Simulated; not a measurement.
# LiBr, BLYP: a self-consistent calculation at fixed positions

Program: an electronic-structure code (development build), plane waves with its own PAW datasets. The cell is a known structure type with other elements put in, at an estimated volume. It was generated, and needn't be a real material.

## Input

Lengths are in Å, energies in eV and positions fractional. Keys for the starting density, mixing and convergence are left out.

```yaml
crystal:
  lattice:
    - [0.0, 2.704042, 2.704042]
    - [2.704042, 0.0, 2.704042]
    - [2.704042, 2.704042, 0.0]
  atoms:
    - { symbol: Li, position: [0.0, 0.0, 0.0] }
    - { symbol: Br, position: [0.5, 0.5, 0.5] }
kpoints:
  mp_grid: { grid: [6, 6, 6], shift: [0.0, 0.0, 0.0] }
magnetization:
  spin_polarized: false
scf:
  occupations: { method: fermi_dirac }
  lower_state_search: "off"
hamiltonian:
  pseudopotentials: { kind: paw }
  xc: blyp
basis:
  ecutwfc: 420
```

## Result

- Free energy: -3002.9471 eV per cell, -1501.4736 eV per atom (its zero depends on the PAW datasets)
- Energy extrapolated to zero smearing: -3002.9471 eV per cell
- Valence electrons: 10
- k-points at the start of the run: 16
- Spin: not polarised

Electrons near each atom are the smooth valence density's integral over a sphere (radii in Å: Li 1.40, Br 1.40). The spheres may overlap, only waves up to 11 Å⁻¹ are summed, and the values aren't ionic charges.

| Atom | Electrons |
|---|---|
| Li 1 | 2.60 |
| Br 2 | 6.18 |

Long-wave Fourier components of the smooth valence density, as its integral over the cell times exp(-iG·r), in electrons:

| h k l | d, Å | Re | Im |
|---|---|---|---|
| 0 1 0 | 3.122 | -1.28 | 0.00 |
| 1 0 0 | 3.122 | -1.28 | 0.00 |
| 1 1 1 | 3.122 | -1.28 | 0.00 |
| 0 0 1 | 3.122 | -1.28 | 0.00 |
| 0 1 1 | 2.704 | 4.05 | 0.00 |
| 1 0 1 | 2.704 | 4.05 | 0.00 |
| 1 1 0 | 2.704 | 4.05 | 0.00 |
| 1 1 2 | 1.912 | 2.02 | 0.00 |
| 1 -1 0 | 1.912 | 2.02 | 0.00 |
| 1 2 1 | 1.912 | 2.02 | 0.00 |
| 2 1 1 | 1.912 | 2.02 | 0.00 |
| 0 1 -1 | 1.912 | 2.02 | 0.00 |
| 1 0 -1 | 1.912 | 2.02 | 0.00 |
| 0 2 1 | 1.631 | 1.28 | 0.00 |

This state isn't known to be the ground state.
